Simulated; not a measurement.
# Nb2H4O4, PBEsol +U: a self-consistent calculation at fixed positions

Program: an electronic-structure code (development build), plane waves with its own PAW datasets. The cell is a known structure type with other elements put in, at an estimated volume. It was generated, and needn't be a real material.

## Input

Lengths are in Å, energies in eV and positions fractional. Keys for the starting density, mixing and convergence are left out.

```yaml
crystal:
  lattice:
    - [-0.086513, 0.0, 3.260091]
    - [5.426459, 0.0, 0.0]
    - [2.669973, 4.89713, 1.630045]
  atoms:
    - { symbol: Nb, position: [0.84746, 0.84746, 0.30508] }
    - { symbol: Nb, position: [0.15254, 0.15254, 0.69492] }
    - { symbol: H, position: [0.162532, 0.675914, 0.67609] }
    - { symbol: H, position: [0.838622, 0.352004, 0.32391] }
    - { symbol: H, position: [0.832, 0.5, 0.0] }
    - { symbol: O, position: [0.489, 0.115, 0.0] }
    - { symbol: O, position: [0.2154, 0.5994, 0.5592] }
    - { symbol: O, position: [0.7746, 0.1586, 0.4408] }
    - { symbol: H, position: [0.25, 0.666, 0.0] }
    - { symbol: O, position: [0.942, 0.687, 0.0] }
kpoints:
  mp_grid: { grid: [6, 4, 4], shift: [0.5, 0.0, 0.5] }
magnetization:
  spin_polarized: true
scf:
  occupations: { method: fermi_dirac }
hamiltonian:
  pseudopotentials: { kind: paw }
  xc: pbesol
  hubbard:
    projectors: atomic
    sites: [{ species: Nb, l: d, u_eff: 3.83 }]
    double_counting: amf
basis:
  ecutwfc: 420
```

## Result

- Free energy: -11295.7787 eV per cell, -1129.5779 eV per atom (its zero depends on the PAW datasets)
- Energy extrapolated to zero smearing: -11295.7628 eV per cell
- Valence electrons: 54
- k-points at the start of the run: 48
- Spin: collinear
- Total spin moment of the cell: about 0.4 μB

Electrons near each atom are the smooth valence density's integral over a sphere (radii in Å: Nb 1.40, H 0.66, O 0.95). The spheres may overlap, only waves up to 11 Å⁻¹ are summed, and the values aren't ionic charges. The spin moments are the program's own, from other spheres that don't overlap.

| Atom | Electrons | Spin moment, μB |
|---|---|---|
| Nb 1 | 11.53 | 0.31 |
| Nb 2 | 11.49 | -0.13 |
| H 3 | 1.19 | 0.00 |
| H 4 | 1.19 | 0.00 |
| H 5 | 0.82 | 0.00 |
| O 6 | 5.61 | 0.01 |
| O 7 | 5.98 | 0.01 |
| O 8 | 5.97 | 0.00 |
| H 9 | 0.94 | 0.00 |
| O 10 | 5.94 | 0.01 |

Long-wave Fourier components of the smooth valence density, as its integral over the cell times exp(-iG·r), in electrons:

| h k l | d, Å | Re | Im |
|---|---|---|---|
| 0 0 1 | 4.897 | -5.17 | -0.01 |
| 0 1 1 | 4.745 | 9.95 | 0.56 |
| 0 1 0 | 4.745 | 9.94 | 0.61 |
| 1 0 0 | 3.093 | 10.2 | 1.28 |
| 1 0 1 | 3.093 | 10.3 | 1.22 |
| 1 -1 0 | 2.828 | 1.63 | -1.88 |
| 0 1 2 | 2.797 | -6.99 | 4.50 |
| 0 1 -1 | 2.797 | -7.00 | 4.50 |
| 1 1 1 | 2.762 | -0.51 | -0.44 |
| 0 2 1 | 2.712 | 11.3 | 0.79 |
| 1 -1 1 | 2.449 | -1.23 | -11.4 |
| 1 -1 -1 | 2.449 | -1.21 | -11.3 |
| 0 0 2 | 2.449 | 5.35 | 0.00 |
| 1 1 0 | 2.406 | -3.57 | 9.76 |

This state isn't known to be the ground state.
